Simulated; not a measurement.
# Cs2Pd2Se2, HSE06: a self-consistent calculation at fixed positions

Program: an electronic-structure code (development build), plane waves with its own PAW datasets. The cell is a known structure type with other elements put in, then strained and with its atoms displaced. It was generated, and needn't be a real material.

## Input

Lengths are in Å, energies in eV and positions fractional. Keys for the starting density, mixing and convergence are left out.

```yaml
crystal:
  lattice:
    - [5.678452, 0.064238, 0.02219]
    - [0.055095, 5.042152, 0.072204]
    - [0.025624, 0.097212, 6.820002]
  atoms:
    - { symbol: Cs, position: [0.262753, 0.520554, 0.700746] }
    - { symbol: Cs, position: [0.758357, 0.485766, 0.290045] }
    - { symbol: Pd, position: [0.012669, 0.006504, 0.011459], spin: 1.0 }
    - { symbol: Pd, position: [0.493804, 0.999045, 0.001386], spin: -1.0 }
    - { symbol: Se, position: [0.251131, 0.020763, 0.273415] }
    - { symbol: Se, position: [0.734614, 0.021132, 0.6881] }
kpoints:
  mp_grid: { grid: [3, 4, 3], shift: [0, 0, 0] }
magnetization:
  spin_polarized: true
scf:
  occupations: { method: fermi_dirac, width: 0.0501 }
hamiltonian:
  pseudopotentials: { kind: paw }
  xc: hse06
basis:
  ecutwfc: 420
```

## Result

- Free energy: -36246.5474 eV per cell, -6041.0912 eV per atom (its zero depends on the PAW datasets)
- Energy extrapolated to zero smearing: -36246.5409 eV per cell
- Valence electrons: 86
- k-points at the start of the run: 19
- Spin: collinear
- Total spin moment of the cell: about -1.3 μB

Electrons near each atom are the smooth valence density's integral over a sphere (radii in Å: Cs 1.40, Pd 1.40, Se 1.40). The spheres may overlap, only waves up to 11 Å⁻¹ are summed, and the values aren't ionic charges. The spin moments are the program's own, from other spheres that don't overlap.

| Atom | Electrons | Spin moment, μB |
|---|---|---|
| Cs 1 | 6.70 | -0.01 |
| Cs 2 | 6.70 | -0.01 |
| Pd 3 | 17.35 | -0.24 |
| Pd 4 | 17.35 | -0.32 |
| Se 5 | 15.25 | -0.21 |
| Se 6 | 14.97 | -0.12 |

Long-wave Fourier components of the smooth valence density, as its integral over the cell times exp(-iG·r), in electrons:

| h k l | d, Å | Re | Im |
|---|---|---|---|
| 0 0 1 | 6.818 | 21.2 | -2.27 |
| 1 0 0 | 5.677 | -1.69 | -1.82 |
| 0 1 0 | 5.040 | 46.5 | -3.94 |
| 1 0 1 | 4.378 | -14.9 | -7.22 |
| 1 0 -1 | 4.347 | 15.9 | -1.88 |
| 0 1 1 | 4.109 | 23.0 | -1.52 |
| 0 1 -1 | 3.999 | 24.8 | 2.17 |
| 1 1 0 | 3.811 | -0.26 | -2.24 |
| 1 -1 0 | 3.728 | -2.09 | -1.17 |
| 0 0 2 | 3.409 | -0.57 | -7.44 |
| 1 1 1 | 3.365 | -29.5 | -3.26 |
| 1 -1 -1 | 3.294 | 29.3 | 0.60 |
| 1 1 -1 | 3.290 | 28.4 | -6.68 |
| 1 -1 1 | 3.249 | -27.2 | -7.95 |

This state isn't known to be the ground state.
